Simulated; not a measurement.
# Eu2Ir2As8, BLYP: a self-consistent calculation at fixed positions

Program: an electronic-structure code (development build), plane waves with its own PAW datasets. The cell is a known structure type with other elements put in, at an estimated volume. It was generated, and needn't be a real material.

## Input

Lengths are in Å, energies in eV and positions fractional. Keys for the starting density, mixing and convergence are left out.

```yaml
crystal:
  lattice:
    - [4.397628, 0.0, 0.0]
    - [2.198814, -8.222356, 0.0]
    - [0.0, 0.0, -7.042528]
  atoms:
    - { symbol: Eu, position: [0.3748, 0.2504, 0.75] }
    - { symbol: Eu, position: [0.6252, 0.7496, 0.25] }
    - { symbol: Ir, position: [0.71906, 0.56188, 0.75] }
    - { symbol: Ir, position: [0.28094, 0.43812, 0.25] }
    - { symbol: As, position: [0.18587, 0.62826, 0.9552] }
    - { symbol: As, position: [0.81413, 0.37174, 0.4552] }
    - { symbol: As, position: [0.81413, 0.37174, 0.0448] }
    - { symbol: As, position: [0.18587, 0.62826, 0.5448] }
    - { symbol: As, position: [0.56541, 0.86918, 0.75] }
    - { symbol: As, position: [0.43459, 0.13082, 0.25] }
    - { symbol: As, position: [0.0, 0.0, 0.0] }
    - { symbol: As, position: [0.0, 0.0, 0.5] }
kpoints:
  mp_grid: { grid: [4, 3, 3], shift: [0.5, 0.5, 0.0] }
magnetization:
  spin_polarized: false
scf:
  occupations: { method: gaussian, width: 0.0315 }
  lower_state_search: "off"
hamiltonian:
  pseudopotentials: { kind: paw }
  xc: blyp
basis:
  ecutwfc: 420
```

## Result

- Free energy: -80420.5111 eV per cell, -6701.7093 eV per atom (its zero depends on the PAW datasets)
- Energy extrapolated to zero smearing: -80420.5060 eV per cell
- Valence electrons: 188
- k-points at the start of the run: 12
- Spin: not polarised

Electrons near each atom are the smooth valence density's integral over a sphere (radii in Å: Eu 1.40, Ir 1.40, As 1.40). The spheres may overlap, only waves up to 11 Å⁻¹ are summed, and the values aren't ionic charges.

| Atom | Electrons |
|---|---|
| Eu 1 | 14.72 |
| Eu 2 | 14.72 |
| Ir 3 | 16.04 |
| Ir 4 | 16.04 |
| As 5 | 14.07 |
| As 6 | 14.07 |
| As 7 | 14.07 |
| As 8 | 14.07 |
| As 9 | 13.91 |
| As 10 | 13.91 |
| As 11 | 13.78 |
| As 12 | 13.78 |

Long-wave Fourier components of the smooth valence density, as its integral over the cell times exp(-iG·r), in electrons:

| h k l | d, Å | Re | Im |
|---|---|---|---|
| 0 1 0 | 8.222 | -20.8 | 0.00 |
| 0 1 1 | 5.349 | -12.8 | 0.00 |
| 0 1 -1 | 5.349 | 12.8 | 0.00 |
| 1 0 0 | 4.248 | -1.39 | 0.00 |
| 1 1 0 | 4.248 | -1.39 | 0.00 |
| 0 2 0 | 4.111 | 14.1 | 0.00 |
| 1 0 1 | 3.638 | -4.74 | 0.00 |
| 1 0 -1 | 3.638 | 4.74 | 0.00 |
| 1 1 1 | 3.638 | 4.74 | 0.00 |
| 1 1 -1 | 3.638 | -4.74 | 0.00 |
| 0 2 1 | 3.550 | 6.16 | 0.00 |
| 0 2 -1 | 3.550 | -6.16 | 0.00 |
| 0 0 2 | 3.521 | -7.42 | 0.00 |
| 1 2 0 | 3.430 | 1.34 | 0.00 |

This state isn't known to be the ground state.
